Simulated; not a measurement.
# O7In2Te2, r2SCAN: a self-consistent calculation at fixed positions

Program: an electronic-structure code (development build), plane waves with its own PAW datasets. The cell is a known structure type with other elements put in, at an estimated volume. It was generated, and needn't be a real material.

## Input

Lengths are in Å, energies in eV and positions fractional. Keys for the starting density, mixing and convergence are left out.

```yaml
crystal:
  lattice:
    - [-3.512794, 0.0, 4.648188]
    - [1.088326, -5.12015, 0.0]
    - [3.512794, 0.0, 4.648188]
  atoms:
    - { symbol: O, position: [0.0, 0.0, 0.0] }
    - { symbol: O, position: [0.59, 0.782, 0.41] }
    - { symbol: O, position: [0.41, 0.218, 0.59] }
    - { symbol: O, position: [0.922, 0.289, 0.402] }
    - { symbol: O, position: [0.402, 0.711, 0.922] }
    - { symbol: O, position: [0.078, 0.711, 0.598] }
    - { symbol: O, position: [0.598, 0.289, 0.078] }
    - { symbol: In, position: [0.307, 0.5, 0.307] }
    - { symbol: In, position: [0.693, 0.5, 0.693] }
    - { symbol: Te, position: [0.768, 0.092, 0.232] }
    - { symbol: Te, position: [0.232, 0.908, 0.768] }
kpoints:
  mp_grid: { grid: [3, 4, 3], shift: [0.5, 0.0, 0.5] }
magnetization:
  spin_polarized: false
scf:
  occupations: { method: fermi_dirac }
  lower_state_search: "off"
hamiltonian:
  pseudopotentials: { kind: paw }
  xc: r2scan
basis:
  ecutwfc: 500
```

## Result

- Free energy: -29183.1903 eV per cell, -2653.0173 eV per atom (its zero depends on the PAW datasets)
- Energy extrapolated to zero smearing: -29183.1534 eV per cell
- Valence electrons: 100
- k-points at the start of the run: 14
- Spin: not polarised

Electrons near each atom are the smooth valence density's integral over a sphere (radii in Å: O 0.95, In 1.40, Te 1.40). The spheres may overlap, only waves up to 11 Å⁻¹ are summed, and the values aren't ionic charges.

| Atom | Electrons |
|---|---|
| O 1 | 6.03 |
| O 2 | 5.81 |
| O 3 | 5.81 |
| O 4 | 5.79 |
| O 5 | 5.79 |
| O 6 | 5.79 |
| O 7 | 5.79 |
| In 8 | 11.32 |
| In 9 | 11.32 |
| Te 10 | 15.54 |
| Te 11 | 15.54 |

Long-wave Fourier components of the smooth valence density, as its integral over the cell times exp(-iG·r), in electrons:

| h k l | d, Å | Re | Im |
|---|---|---|---|
| 0 0 1 | 5.526 | -7.68 | 0.00 |
| 1 0 0 | 5.526 | -7.68 | 0.00 |
| 0 1 0 | 5.120 | 2.83 | 0.00 |
| 1 0 1 | 4.648 | 15.7 | 0.00 |
| 0 1 1 | 4.114 | -5.58 | 0.00 |
| 1 -1 0 | 4.114 | -5.58 | 0.00 |
| 0 1 -1 | 3.477 | 26.8 | 0.00 |
| 1 1 0 | 3.477 | 26.8 | 0.00 |
| 1 1 1 | 3.442 | 38.5 | 0.00 |
| 1 -1 1 | 3.442 | 38.5 | 0.00 |
| 1 0 -1 | 3.436 | -13.6 | 0.00 |
| 1 -1 -1 | 3.175 | -34.4 | 0.00 |
| 1 0 2 | 2.825 | 10.4 | 0.00 |
| 2 0 1 | 2.825 | 10.4 | 0.00 |

This state isn't known to be the ground state.
